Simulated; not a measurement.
# In4As4Eu2, r2SCAN: a self-consistent calculation at fixed positions

Program: an electronic-structure code (development build), plane waves with its own PAW datasets. The cell is a known structure type with other elements put in, at an estimated volume. It was generated, and needn't be a real material.

## Input

Lengths are in Å, energies in eV and positions fractional. Keys for the starting density, mixing and convergence are left out.

```yaml
crystal:
  lattice:
    - [4.183146, 0.0, 0.0]
    - [-2.091573, 3.622714, 0.0]
    - [0.0, 0.0, 17.875332]
  atoms:
    - { symbol: In, position: [0.33333, 0.66667, 0.17198] }
    - { symbol: In, position: [0.66667, 0.33333, 0.67198] }
    - { symbol: In, position: [0.33333, 0.66667, 0.32802] }
    - { symbol: In, position: [0.66667, 0.33333, 0.82802] }
    - { symbol: As, position: [0.33333, 0.66667, 0.60362] }
    - { symbol: As, position: [0.66667, 0.33333, 0.10362] }
    - { symbol: As, position: [0.33333, 0.66667, 0.89638] }
    - { symbol: As, position: [0.66667, 0.33333, 0.39638] }
    - { symbol: Eu, position: [0.0, 0.0, 0.0] }
    - { symbol: Eu, position: [0.0, 0.0, 0.5] }
kpoints:
  mp_grid: { grid: [5, 5, 1], shift: [0.0, 0.0, 0.0] }
magnetization:
  spin_polarized: false
scf:
  occupations: { method: fermi_dirac, width: 0.0325 }
  lower_state_search: standard
hamiltonian:
  pseudopotentials: { kind: paw }
  xc: r2scan
basis:
  ecutwfc: 500
```

## Result

- Free energy: -59458.5532 eV per cell, -5945.8553 eV per atom (its zero depends on the PAW datasets)
- Energy extrapolated to zero smearing: -59458.5104 eV per cell
- Valence electrons: 146
- k-points at the start of the run: 13 (the crystal's symmetry wasn't imposed)
- Spin: not polarised

Electrons near each atom are the smooth valence density's integral over a sphere (radii in Å: In 1.40, As 1.40, Eu 1.40). The spheres may overlap, only waves up to 11 Å⁻¹ are summed, and the values aren't ionic charges.

| Atom | Electrons |
|---|---|
| In 1 | 11.46 |
| In 2 | 11.46 |
| In 3 | 11.46 |
| In 4 | 11.46 |
| As 5 | 14.23 |
| As 6 | 14.23 |
| As 7 | 14.23 |
| As 8 | 14.23 |
| Eu 9 | 14.77 |
| Eu 10 | 14.77 |

Long-wave Fourier components of the smooth valence density, as its integral over the cell times exp(-iG·r), in electrons:

| h k l | d, Å | Re | Im |
|---|---|---|---|
| 0 0 2 | 8.938 | 19.6 | 0.00 |
| 0 0 4 | 4.469 | -32.0 | 0.00 |
| 0 1 0 | 3.623 | -17.9 | 0.00 |
| 1 0 0 | 3.623 | -17.9 | 0.00 |
| 1 -1 0 | 3.623 | -17.9 | 0.00 |
| 0 1 1 | 3.550 | 2.81 | 0.00 |
| 0 1 -1 | 3.550 | -2.81 | 0.00 |
| 1 0 1 | 3.550 | -2.81 | 0.00 |
| 1 0 -1 | 3.550 | 2.81 | 0.00 |
| 1 -1 1 | 3.550 | 2.81 | 0.00 |
| 1 -1 -1 | 3.550 | -2.81 | 0.00 |
| 0 1 2 | 3.357 | 24.7 | 0.00 |
| 0 1 -2 | 3.357 | 24.7 | 0.00 |
| 1 0 2 | 3.357 | 24.7 | 0.00 |

This state isn't known to be the ground state.
